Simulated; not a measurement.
# Se4Y4F4, PBE: a self-consistent calculation at fixed positions

Program: an electronic-structure code (development build), plane waves with its own PAW datasets. The cell is strained, with displaced atoms. It was generated, and needn't be a real material.

## Input

Lengths are in Å, energies in eV and positions fractional. Keys for the starting density, mixing and convergence are left out.

```yaml
crystal:
  lattice:
    - [9.82586, 0.09878, -0.063962]
    - [0.062923, 6.160084, -0.044249]
    - [-0.026328, -0.028593, 3.968356]
  atoms:
    - { symbol: Se, position: [0.417421, 0.244842, 0.25997] }
    - { symbol: Se, position: [0.57387, 0.757833, 0.715541] }
    - { symbol: Se, position: [0.919855, 0.282199, 0.24014] }
    - { symbol: Se, position: [0.074715, 0.735738, 0.758378] }
    - { symbol: "Y", position: [0.168045, 0.036981, 0.255607] }
    - { symbol: "Y", position: [0.832234, 0.970285, 0.729364] }
    - { symbol: "Y", position: [0.6683, 0.471321, 0.254162] }
    - { symbol: "Y", position: [0.325017, 0.545572, 0.754468] }
    - { symbol: F, position: [0.463731, 0.096738, 0.741484] }
    - { symbol: F, position: [0.523736, 0.912881, 0.260955] }
    - { symbol: F, position: [0.969345, 0.411402, 0.750598] }
    - { symbol: F, position: [0.027617, 0.598245, 0.233886] }
kpoints:
  mp_grid: { grid: [2, 3, 5], shift: [0.0, 0.0, 0.5] }
magnetization:
  spin_polarized: false
scf:
  occupations: { method: fermi_dirac }
  lower_state_search: "off"
hamiltonian:
  pseudopotentials: { kind: paw }
  xc: pbe
basis:
  ecutwfc: 420
```

## Result

- Free energy: -40504.9174 eV per cell, -3375.4098 eV per atom (its zero depends on the PAW datasets)
- Energy extrapolated to zero smearing: -40504.8539 eV per cell
- Valence electrons: 136
- k-points at the start of the run: 16
- Spin: not polarised

Electrons near each atom are the smooth valence density's integral over a sphere (radii in Å: Se 1.40, Y 1.40, F 0.96). The spheres may overlap, only waves up to 11 Å⁻¹ are summed, and the values aren't ionic charges.

| Atom | Electrons |
|---|---|
| Se 1 | 15.16 |
| Se 2 | 15.20 |
| Se 3 | 15.18 |
| Se 4 | 15.22 |
| Y 5 | 8.86 |
| Y 6 | 8.85 |
| Y 7 | 8.92 |
| Y 8 | 8.90 |
| F 9 | 6.69 |
| F 10 | 6.70 |
| F 11 | 6.71 |
| F 12 | 6.71 |

Long-wave Fourier components of the smooth valence density, as its integral over the cell times exp(-iG·r), in electrons:

| h k l | d, Å | Re | Im |
|---|---|---|---|
| 1 0 0 | 9.824 | 0.49 | -0.89 |
| 0 1 0 | 6.159 | -2.85 | 0.74 |
| 1 1 0 | 5.266 | -10.1 | -1.02 |
| 1 -1 0 | 5.171 | -10.4 | -1.35 |
| 2 0 0 | 4.912 | 37.7 | 2.16 |
| 0 0 1 | 3.968 | -3.26 | -0.27 |
| 2 1 0 | 3.878 | 40.7 | 1.45 |
| 2 -1 0 | 3.803 | -42.2 | -2.34 |
| 1 0 -1 | 3.696 | 4.76 | -2.06 |
| 1 0 1 | 3.663 | 5.30 | -1.21 |
| 0 1 -1 | 3.357 | 36.4 | -2.84 |
| 0 1 1 | 3.314 | -40.7 | -0.36 |
| 3 0 0 | 3.275 | 0.43 | -0.14 |
| 1 1 -1 | 3.198 | 19.3 | -0.04 |

This state isn't known to be the ground state.
